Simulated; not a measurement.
# H2Nd, PBE: a self-consistent calculation at fixed positions

Program: an electronic-structure code (development build), plane waves with its own PAW datasets. The cell is a known structure type with other elements put in, then strained and with its atoms displaced. It was generated, and needn't be a real material.

## Input

Lengths are in Å, energies in eV and positions fractional. Keys for the starting density, mixing and convergence are left out.

```yaml
crystal:
  lattice:
    - [-1.927503, 1.887318, 2.407579]
    - [1.920781, -1.918096, 2.426764]
    - [2.019081, 2.009674, -2.432125]
  atoms:
    - { symbol: H, position: [0.738441, 0.276755, 0.509944] }
    - { symbol: H, position: [0.253777, 0.768349, 0.497852] }
    - { symbol: Nd, position: [0.991486, 0.987539, 0.996118] }
kpoints:
  mp_grid: { grid: [6, 6, 6], shift: [0.0, 0.5, 0.0] }
magnetization:
  spin_polarized: false
scf:
  occupations: { method: fermi_dirac }
  lower_state_search: "off"
hamiltonian:
  pseudopotentials: { kind: paw }
  xc: pbe
basis:
  ecutwfc: 420
```

## Result

- Free energy: -7362.7708 eV per cell, -2454.2569 eV per atom (its zero depends on the PAW datasets)
- Energy extrapolated to zero smearing: -7362.4956 eV per cell
- Valence electrons: 16
- k-points at the start of the run: 108
- Spin: not polarised

Electrons near each atom are the smooth valence density's integral over a sphere (radii in Å: H 0.66, Nd 1.40). The spheres may overlap, only waves up to 11 Å⁻¹ are summed, and the values aren't ionic charges.

| Atom | Electrons |
|---|---|
| H 1 | 0.69 |
| H 2 | 0.69 |
| Nd 3 | 11.56 |

Long-wave Fourier components of the smooth valence density, as its integral over the cell times exp(-iG·r), in electrons:

| h k l | d, Å | Re | Im |
|---|---|---|---|
| 1 0 -1 | 3.056 | 6.79 | 0.20 |
| 0 1 -1 | 3.051 | 6.62 | 0.35 |
| 0 1 0 | 3.049 | 6.57 | 0.52 |
| 1 0 0 | 3.014 | 6.46 | 0.35 |
| 0 0 1 | 2.835 | 4.62 | 0.19 |
| 1 -1 0 | 2.706 | 4.33 | -0.39 |
| 1 1 -1 | 2.417 | 3.51 | 0.64 |
| 1 -1 -1 | 1.968 | 4.00 | 0.03 |
| 1 -1 1 | 1.947 | 3.91 | 0.13 |
| 1 1 -2 | 1.849 | 3.38 | 0.16 |
| 1 1 0 | 1.830 | 3.27 | 0.23 |
| 0 2 -1 | 1.809 | 3.14 | 0.10 |
| 2 0 -1 | 1.796 | 3.09 | 0.25 |
| 1 0 -2 | 1.683 | 1.74 | 0.00 |

This state isn't known to be the ground state.
